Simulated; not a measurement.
# Te4K4Cd2, PBE: a self-consistent calculation at fixed positions

Program: an electronic-structure code (development build), plane waves with its own PAW datasets. The cell is a known structure type with other elements put in, then strained and with its atoms displaced. It was generated, and needn't be a real material.

## Input

Lengths are in Å, energies in eV and positions fractional. Keys for the starting density, mixing and convergence are left out.

```yaml
crystal:
  lattice:
    - [0.036247, -0.011304, 6.803998]
    - [7.520667, 0.034083, 0.039437]
    - [3.774354, 6.989998, -3.393879]
  atoms:
    - { symbol: Te, position: [0.942014, 0.300572, 0.81571] }
    - { symbol: Te, position: [0.119921, 0.693882, 0.220796] }
    - { symbol: Te, position: [0.634648, 0.04657, 0.223011] }
    - { symbol: Te, position: [0.395393, 0.885226, 0.782185] }
    - { symbol: K, position: [0.142978, 0.19681, 0.270579] }
    - { symbol: K, position: [0.853498, 0.810082, 0.724421] }
    - { symbol: K, position: [0.371104, 0.450652, 0.705526] }
    - { symbol: K, position: [0.626592, 0.571212, 0.271423] }
    - { symbol: Cd, position: [0.263193, 0.980308, 0.047714] }
    - { symbol: Cd, position: [0.764973, 0.996364, 0.994935] }
kpoints:
  mp_grid: { grid: [3, 3, 3], shift: [0.5, 0.5, 0.5] }
magnetization:
  spin_polarized: false
scf:
  occupations: { method: fermi_dirac }
  lower_state_search: "off"
hamiltonian:
  pseudopotentials: { kind: paw }
  xc: pbe
basis:
  ecutwfc: 420
```

## Result

- Free energy: -50586.7135 eV per cell, -5058.6714 eV per atom (its zero depends on the PAW datasets)
- Energy extrapolated to zero smearing: -50586.7135 eV per cell
- Valence electrons: 140
- k-points at the start of the run: 14
- Spin: not polarised

Electrons near each atom are the smooth valence density's integral over a sphere (radii in Å: Te 1.40, K 1.40, Cd 1.40). The spheres may overlap, only waves up to 11 Å⁻¹ are summed, and the values aren't ionic charges.

| Atom | Electrons |
|---|---|
| Te 1 | 14.27 |
| Te 2 | 14.35 |
| Te 3 | 14.31 |
| Te 4 | 14.17 |
| K 5 | 7.84 |
| K 6 | 7.84 |
| K 7 | 7.83 |
| K 8 | 7.85 |
| Cd 9 | 19.07 |
| Cd 10 | 18.93 |

Long-wave Fourier components of the smooth valence density, as its integral over the cell times exp(-iG·r), in electrons:

| h k l | d, Å | Re | Im |
|---|---|---|---|
| 0 0 1 | 6.967 | 44.2 | -6.06 |
| 0 1 1 | 6.643 | 43.5 | -6.05 |
| 0 1 0 | 6.593 | 42.3 | 8.70 |
| 1 0 -1 | 6.122 | 6.62 | 0.88 |
| 1 0 0 | 6.106 | 1.88 | -2.67 |
| 1 1 0 | 5.072 | -2.45 | -2.30 |
| 1 -1 -1 | 5.019 | 0.18 | 2.05 |
| 1 1 1 | 4.108 | 18.0 | -4.32 |
| 1 1 -1 | 4.093 | -15.0 | -2.77 |
| 1 -1 -2 | 4.089 | 28.1 | -3.08 |
| 1 -1 0 | 4.056 | -17.8 | 12.3 |
| 0 1 2 | 3.968 | 32.7 | -13.3 |
| 0 1 -1 | 3.936 | 29.7 | 6.44 |
| 1 0 -2 | 3.842 | 12.0 | -0.46 |

This state isn't known to be the ground state.
